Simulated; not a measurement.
# Ni2Pt2, r2SCANh: a self-consistent calculation at fixed positions

Program: an electronic-structure code (development build), plane waves with its own PAW datasets. The cell is a known structure type with other elements put in, at an estimated volume. It was generated, and needn't be a real material.

## Input

Lengths are in Å, energies in eV and positions fractional. Keys for the starting density, mixing and convergence are left out.

```yaml
crystal:
  lattice:
    - [3.85779, 0.0, 0.0]
    - [0.0, 3.85779, 0.0]
    - [0.0, 0.0, 3.70845]
  atoms:
    - { symbol: Ni, position: [0.0, 0.5, 0.5] }
    - { symbol: Ni, position: [0.5, 0.0, 0.5] }
    - { symbol: Pt, position: [0.0, 0.0, 0.0] }
    - { symbol: Pt, position: [0.5, 0.5, 0.0] }
kpoints:
  mp_grid: { grid: [3, 3, 3], shift: [0, 0, 0] }
magnetization:
  spin_polarized: false
scf:
  occupations: { method: fermi_dirac }
hamiltonian:
  pseudopotentials: { kind: paw }
  xc: r2scanh
basis:
  ecutwfc: 500
```

## Result

The hybrid ran on the mesh above. Its free energy and density were then corrected to a 5×5×5 mesh, by adding the change that an r2SCAN run showed between the two meshes.

- Free energy: -36758.6231 eV per cell, -9189.6558 eV per atom (its zero depends on the PAW datasets)
- Valence electrons: 72
- k-points at the start of the run: 6
- Spin: not polarised

Electrons near each atom are the smooth valence density's integral over a sphere (radii in Å: Ni 1.38, Pt 1.40). The spheres may overlap, only waves up to 11 Å⁻¹ are summed, and the values aren't ionic charges.

| Atom | Electrons |
|---|---|
| Ni 1 | 17.66 |
| Ni 2 | 17.66 |
| Pt 3 | 17.14 |
| Pt 4 | 17.14 |

Long-wave Fourier components of the smooth valence density, as its integral over the cell times exp(-iG·r), in electrons:

| h k l | d, Å | Re | Im |
|---|---|---|---|
| 0 0 1 | 3.708 | -4.15 | 0.00 |
| 1 1 0 | 2.728 | -6.23 | 0.00 |
| 1 -1 0 | 2.728 | -6.23 | 0.00 |
| 1 1 1 | 2.197 | 37.4 | 0.00 |
| 1 1 -1 | 2.197 | 37.4 | 0.00 |
| 1 -1 1 | 2.197 | 37.4 | 0.00 |
| 1 -1 -1 | 2.197 | 37.4 | 0.00 |
| 0 2 0 | 1.929 | 32.4 | 0.00 |
| 2 0 0 | 1.929 | 32.4 | 0.00 |
| 0 0 2 | 1.854 | 30.7 | 0.00 |
| 0 2 1 | 1.711 | -8.90 | 0.00 |
| 0 2 -1 | 1.711 | -8.90 | 0.00 |
| 2 0 1 | 1.711 | -8.90 | 0.00 |
| 2 0 -1 | 1.711 | -8.90 | 0.00 |

This state isn't known to be the ground state.
